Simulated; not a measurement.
# Rb2F2, a composed functional: a self-consistent calculation at fixed positions

Program: an electronic-structure code (development build), plane waves with its own PAW datasets. The cell is disordered. It was generated, and needn't be a real material.

## Input

Lengths are in Å, energies in eV and positions fractional. Keys for the starting density, mixing and convergence are left out.

```yaml
crystal:
  lattice:
    - [4.416494, -0.607771, -0.053096]
    - [0.051849, 4.427703, 0.332464]
    - [-0.377426, -0.318283, 4.803084]
  atoms:
    - { symbol: Rb, position: [0.755513, 0.382087, 0.569821] }
    - { symbol: Rb, position: [0.313999, 0.910219, 0.067119] }
    - { symbol: F, position: [0.232753, 0.398755, 0.31112] }
    - { symbol: F, position: [0.788932, 0.882342, 0.821126] }
kpoints:
  mp_grid: { grid: [4, 4, 4], shift: [0.0, 0.0, 0.5] }
magnetization:
  spin_polarized: false
scf:
  occupations: { method: fermi_dirac }
  lower_state_search: "off"
hamiltonian:
  pseudopotentials: { kind: paw }
  xc: { exchange: { rpbe: 0.54, pbe: 0.46 }, correlation: pbe }
basis:
  ecutwfc: 420
```

## Result

- Free energy: -8165.1438 eV per cell, -2041.2859 eV per atom (its zero depends on the PAW datasets)
- Energy extrapolated to zero smearing: -8165.1438 eV per cell
- Valence electrons: 32
- k-points at the start of the run: 32
- Spin: not polarised

Electrons near each atom are the smooth valence density's integral over a sphere (radii in Å: Rb 1.40, F 0.96). The spheres may overlap, only waves up to 11 Å⁻¹ are summed, and the values aren't ionic charges.

| Atom | Electrons |
|---|---|
| Rb 1 | 7.55 |
| Rb 2 | 7.55 |
| F 3 | 6.72 |
| F 4 | 6.72 |

Long-wave Fourier components of the smooth valence density, as the integral over the cell of the density times exp(-iG·r), in electrons:

| h k l | d, Å | Re | Im |
|---|---|---|---|
| 0 0 1 | 4.813 | 0.43 | -0.08 |
| 1 0 0 | 4.409 | 0.12 | 0.33 |
| 0 1 0 | 4.405 | 0.23 | -0.34 |
| 1 0 -1 | 3.389 | 13.1 | -5.32 |
| 1 -1 0 | 3.332 | 0.64 | 2.29 |
| 0 1 -1 | 3.253 | 14.8 | 2.93 |
| 0 1 1 | 3.246 | 5.89 | 13.3 |
| 1 0 1 | 3.129 | -15.3 | -1.75 |
| 1 1 0 | 2.938 | -3.06 | 1.77 |
| 1 -1 -1 | 2.818 | -1.44 | -1.64 |
| 1 -1 1 | 2.667 | 2.28 | 1.65 |
| 1 1 -1 | 2.571 | -0.42 | -1.91 |
| 1 1 1 | 2.449 | -1.93 | 1.47 |
| 0 0 2 | 2.406 | -2.60 | 2.59 |

This state isn't known to be the ground state.
